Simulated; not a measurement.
# Na4H2, a composed functional: a self-consistent calculation at fixed positions

Program: an electronic-structure code (development build), plane waves with its own PAW datasets. The cell is a known structure type with other elements put in, at an estimated volume, with no exact symmetry. It was generated, and needn't be a real material.

## Input

Lengths are in Å, energies in eV and positions fractional. Keys for the starting density, mixing and convergence are left out.

```yaml
crystal:
  lattice:
    - [3.99813093, -0.01794302, -0.02291357]
    - [-0.01791175, 3.92703956, 0.02708444]
    - [1.56343431, 0.03791298, 6.55226311]
  atoms:
    - { symbol: Na, position: [0.922907, 0.26377, 0.230189] }
    - { symbol: Na, position: [0.086695, 0.788996, 0.766994] }
    - { symbol: Na, position: [0.534964, 0.259275, 0.803202] }
    - { symbol: Na, position: [0.479104, 0.764208, 0.164856] }
    - { symbol: H, position: [0.649312, 0.235908, 0.394158] }
    - { symbol: H, position: [0.380819, 0.750688, 0.607995] }
kpoints:
  mp_grid: { grid: [5, 5, 3], shift: [0.5, 0.5, 0.0] }
magnetization:
  spin_polarized: false
scf:
  occupations: { method: fermi_dirac, width: 0.057 }
  lower_state_search: "off"
hamiltonian:
  pseudopotentials: { kind: paw }
  xc:
    exchange: { pbe: { weight: 1.0, kappa: 0.635, mu: 0.2018 } }
    correlation: pbesol
basis:
  ecutwfc: 420
```

## Result

- Free energy: -5966.2368 eV per cell, -994.3728 eV per atom (its zero depends on the PAW datasets)
- Energy extrapolated to zero smearing: -5966.2262 eV per cell
- Valence electrons: 38
- k-points at the start of the run: 38
- Spin: not polarised

Electrons near each atom are the smooth valence density's integral over a sphere (radii in Å: Na 1.40, H 0.66). The spheres may overlap, only waves up to 11 Å⁻¹ are summed, and the values aren't ionic charges.

| Atom | Electrons |
|---|---|
| Na 1 | 8.79 |
| Na 2 | 8.76 |
| Na 3 | 8.36 |
| Na 4 | 8.35 |
| H 5 | 0.67 |
| H 6 | 0.67 |

Long-wave Fourier components of the smooth valence density, as its integral over the cell times exp(-iG·r), in electrons:

| h k l | d, Å | Re | Im |
|---|---|---|---|
| 0 0 1 | 6.561 | 7.19 | 0.73 |
| 0 1 0 | 3.927 | 1.45 | -0.22 |
| 1 0 0 | 3.894 | -3.07 | 0.39 |
| 1 0 1 | 3.741 | 2.18 | -0.84 |
| 0 1 1 | 3.390 | -1.99 | 2.40 |
| 0 1 -1 | 3.349 | 2.46 | -0.18 |
| 0 0 2 | 3.280 | -21.4 | -1.99 |
| 1 0 -1 | 3.058 | -8.37 | 0.69 |
| 1 0 2 | 2.847 | -4.40 | 1.29 |
| 1 -1 0 | 2.782 | -8.96 | -0.63 |
| 1 1 0 | 2.749 | 10.1 | -1.66 |
| 1 -1 1 | 2.714 | 21.2 | 2.84 |
| 1 1 1 | 2.704 | -20.1 | 1.99 |
| 0 1 2 | 2.535 | 6.84 | 1.76 |

This state isn't known to be the ground state.
